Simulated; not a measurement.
# Pd8Ce4Si11Ge, a composed functional: a self-consistent calculation at fixed positions

Program: an electronic-structure code (development build), plane waves with its own PAW datasets. The cell is a crystal's, with a point defect. It was generated, and needn't be a real material.

## Input

Lengths are in Å, energies in eV and positions fractional. Keys for the starting density, mixing and convergence are left out.

```yaml
crystal:
  lattice:
    - [2.642435, 4.566723, -4.169881]
    - [-2.609983, 4.484195, 4.099795]
    - [5.161941, -0.045056, 8.212285]
  atoms:
    - { symbol: Pd, position: [0.063709, 0.568713, 0.241678] }
    - { symbol: Pd, position: [0.58475, 0.081999, 0.750813] }
    - { symbol: Pd, position: [0.347938, 0.308832, 0.008767] }
    - { symbol: Pd, position: [0.835903, 0.837215, 0.506608] }
    - { symbol: Pd, position: [0.17744, 0.163094, 0.527389] }
    - { symbol: Pd, position: [0.626747, 0.662736, 0.993549] }
    - { symbol: Pd, position: [0.405601, 0.92448, 0.233132] }
    - { symbol: Pd, position: [0.912882, 0.416835, 0.763325] }
    - { symbol: Ce, position: [0.015496, 0.024697, 0.993919] }
    - { symbol: Ce, position: [0.523739, 0.512573, 0.508064] }
    - { symbol: Ce, position: [0.234254, 0.750034, 0.742766] }
    - { symbol: Ce, position: [0.765939, 0.209078, 0.26123] }
    - { symbol: Si, position: [0.126113, 0.859813, 0.369704] }
    - { symbol: Si, position: [0.628986, 0.357828, 0.869179] }
    - { symbol: Si, position: [0.369322, 0.633387, 0.110182] }
    - { symbol: Si, position: [0.871285, 0.146183, 0.616199] }
    - { symbol: Ge, position: [0.230581, 0.233502, 0.241753] }
    - { symbol: Si, position: [0.996904, 0.50057, 0.501653] }
    - { symbol: Si, position: [0.760949, 0.791889, 0.745282] }
    - { symbol: Si, position: [0.515875, 0.016148, 0.014919] }
    - { symbol: Si, position: [0.999858, 0.515962, 0.005744] }
    - { symbol: Si, position: [0.49886, 0.984445, 0.539805] }
    - { symbol: Si, position: [0.239573, 0.250482, 0.761529] }
    - { symbol: Si, position: [0.732053, 0.747413, 0.223793] }
kpoints:
  mp_grid: { grid: [3, 3, 2], shift: [0.0, 0.0, 0.0] }
magnetization:
  spin_polarized: false
scf:
  occupations: { method: tetrahedron }
  lower_state_search: "off"
hamiltonian:
  pseudopotentials: { kind: paw }
  xc: { exchange: { slater: 0.11, pbe: 0.89 }, correlation: vwn5 }
basis:
  ecutwfc: 420
```

## Result

- Free energy: -93928.2927 eV per cell, -3913.6789 eV per atom (its zero depends on the PAW datasets)
- Valence electrons: 250
- k-points at the start of the run: 10
- Spin: not polarised

Electrons near each atom are the smooth valence density's integral over a sphere (radii in Å: Pd 1.40, Ce 1.40, Si 1.40, Ge 1.40). The spheres may overlap, only waves up to 11 Å⁻¹ are summed, and the values aren't ionic charges.

| Atom | Electrons |
|---|---|
| Pd 1 | 17.70 |
| Pd 2 | 17.90 |
| Pd 3 | 17.85 |
| Pd 4 | 17.70 |
| Pd 5 | 17.71 |
| Pd 6 | 17.71 |
| Pd 7 | 17.78 |
| Pd 8 | 17.78 |
| Ce 9 | 9.52 |
| Ce 10 | 9.42 |
| Ce 11 | 9.48 |
| Ce 12 | 9.48 |
| Si 13 | 3.53 |
| Si 14 | 3.72 |
| Si 15 | 3.71 |
| Si 16 | 3.77 |
| Ge 17 | 13.31 |
| Si 18 | 3.61 |
| Si 19 | 3.82 |
| Si 20 | 3.99 |
| Si 21 | 3.66 |
| Si 22 | 3.85 |
| Si 23 | 3.73 |
| Si 24 | 3.71 |

Long-wave Fourier components of the smooth valence density, as its integral over the cell times exp(-iG·r), in electrons:

| h k l | d, Å | Re | Im |
|---|---|---|---|
| 0 0 1 | 8.760 | 4.78 | -4.81 |
| 1 0 0 | 6.372 | -0.19 | -9.73 |
| 0 1 0 | 6.282 | 6.54 | -13.1 |
| 1 0 -1 | 6.140 | 5.10 | -2.91 |
| 0 1 1 | 6.046 | -9.25 | -3.92 |
| 1 -1 -1 | 4.881 | -3.33 | 8.09 |
| 1 0 1 | 4.527 | -49.0 | -5.95 |
| 1 1 0 | 4.525 | -46.1 | -7.05 |
| 0 1 -1 | 4.500 | -26.1 | -2.61 |
| 1 -1 0 | 4.423 | 7.90 | -1.00 |
| 0 0 2 | 4.380 | -9.41 | -11.8 |
| 1 0 -2 | 4.284 | 1.77 | 4.26 |
| 0 1 2 | 4.248 | -2.45 | 3.92 |
| 1 -1 -2 | 4.120 | 106 | 3.74 |

This state isn't known to be the ground state.
